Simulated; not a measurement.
# Al2Hg, r2SCAN: a self-consistent calculation at fixed positions

Program: an electronic-structure code (development build), plane waves with its own PAW datasets. The cell is a known structure type with other elements put in, at an estimated volume. It was generated, and needn't be a real material.

## Input

Lengths are in Å, energies in eV and positions fractional. Keys for the starting density, mixing and convergence are left out.

```yaml
crystal:
  lattice:
    - [0.0, 3.456001, 0.0]
    - [3.456001, 0.0, 0.0]
    - [1.728, 1.728, -6.249601]
  atoms:
    - { symbol: Al, position: [0.37, 0.37, 0.26] }
    - { symbol: Al, position: [0.63, 0.63, 0.74] }
    - { symbol: Hg, position: [0.0, 0.0, 0.0] }
kpoints:
  mp_grid: { grid: [5, 5, 3], shift: [0.0, 0.0, 0.0] }
magnetization:
  spin_polarized: false
scf:
  occupations: { method: fermi_dirac }
  lower_state_search: "off"
hamiltonian:
  pseudopotentials: { kind: paw }
  xc: r2scan
basis:
  ecutwfc: 500
```

## Result

- Free energy: -14906.7697 eV per cell, -4968.9232 eV per atom (its zero depends on the PAW datasets)
- Energy extrapolated to zero smearing: -14906.7429 eV per cell
- Valence electrons: 26
- k-points at the start of the run: 24
- Spin: not polarised

Electrons near each atom are the smooth valence density's integral over a sphere (radii in Å: Al 1.40, Hg 1.40). The spheres may overlap, only waves up to 11 Å⁻¹ are summed, and the values aren't ionic charges.

| Atom | Electrons |
|---|---|
| Al 1 | 1.69 |
| Al 2 | 1.69 |
| Hg 3 | 18.69 |

Long-wave Fourier components of the smooth valence density, as its integral over the cell times exp(-iG·r), in electrons:

| h k l | d, Å | Re | Im |
|---|---|---|---|
| 0 0 1 | 6.250 | 17.5 | 0.00 |
| 0 1 0 | 3.331 | 12.7 | 0.00 |
| 0 1 1 | 3.331 | 12.7 | 0.00 |
| 1 0 0 | 3.331 | 12.7 | 0.00 |
| 1 0 1 | 3.331 | 12.7 | 0.00 |
| 0 0 2 | 3.125 | 11.9 | 0.00 |
| 0 1 -1 | 2.660 | 11.4 | 0.00 |
| 1 0 -1 | 2.660 | 11.4 | 0.00 |
| 0 1 2 | 2.660 | 11.4 | 0.00 |
| 1 0 2 | 2.660 | 11.4 | 0.00 |
| 1 1 1 | 2.444 | 10.3 | 0.00 |
| 1 -1 0 | 2.444 | 10.3 | 0.00 |
| 1 1 0 | 2.276 | 9.32 | 0.00 |
| 1 1 2 | 2.276 | 9.32 | 0.00 |

This state isn't known to be the ground state.
